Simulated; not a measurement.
# Pb2Y, r2SCAN: a self-consistent calculation at fixed positions

Program: an electronic-structure code (development build), plane waves with its own PAW datasets. The cell is a known structure type with other elements put in, then strained and with its atoms displaced. It was generated, and needn't be a real material.

## Input

Lengths are in Å, energies in eV and positions fractional. Keys for the starting density, mixing and convergence are left out.

```yaml
crystal:
  lattice:
    - [0.004435, 3.589167, 3.437639]
    - [3.70432, -0.154472, 3.596546]
    - [3.586084, 3.629838, -0.036236]
  atoms:
    - { symbol: Pb, position: [0.001695, 0.075194, 0.920256] }
    - { symbol: Pb, position: [0.286865, 0.264315, 0.216658] }
    - { symbol: "Y", position: [0.52534, 0.44868, 0.530144] }
kpoints:
  mp_grid: { grid: [5, 4, 4], shift: [0.0, 0.0, 0.5] }
magnetization:
  spin_polarized: false
scf:
  occupations: { method: fermi_dirac }
  lower_state_search: "off"
hamiltonian:
  pseudopotentials: { kind: paw }
  xc: r2scan
basis:
  ecutwfc: 500
```

## Result

- Free energy: -27701.0533 eV per cell, -9233.6844 eV per atom (its zero depends on the PAW datasets)
- Energy extrapolated to zero smearing: -27701.0179 eV per cell
- Valence electrons: 39
- k-points at the start of the run: 40
- Spin: not polarised

Electrons near each atom are the smooth valence density's integral over a sphere (radii in Å: Pb 1.40, Y 1.40). The spheres may overlap, only waves up to 11 Å⁻¹ are summed, and the values aren't ionic charges.

| Atom | Electrons |
|---|---|
| Pb 1 | 12.16 |
| Pb 2 | 12.30 |
| Y 3 | 8.85 |

Long-wave Fourier components of the smooth valence density, as its integral over the cell times exp(-iG·r), in electrons:

| h k l | d, Å | Re | Im |
|---|---|---|---|
| 0 1 0 | 4.346 | 1.22 | -17.0 |
| 0 0 1 | 4.162 | 3.85 | -3.53 |
| 1 1 1 | 4.108 | 3.94 | 10.1 |
| 1 0 0 | 4.096 | 0.69 | -8.54 |
| 1 0 1 | 3.681 | 4.84 | 2.23 |
| 0 1 1 | 3.640 | 6.26 | 0.05 |
| 1 1 0 | 3.530 | 5.42 | -0.23 |
| 1 -1 0 | 2.628 | 16.1 | -0.14 |
| 0 1 -1 | 2.619 | 13.5 | -4.96 |
| 1 2 1 | 2.577 | 15.9 | -2.72 |
| 1 1 2 | 2.551 | 15.6 | 2.75 |
| 1 0 -1 | 2.493 | 14.7 | -5.36 |
| 2 1 1 | 2.483 | 15.5 | -2.72 |
| 1 -1 1 | 2.269 | 0.52 | 1.36 |

This state isn't known to be the ground state.
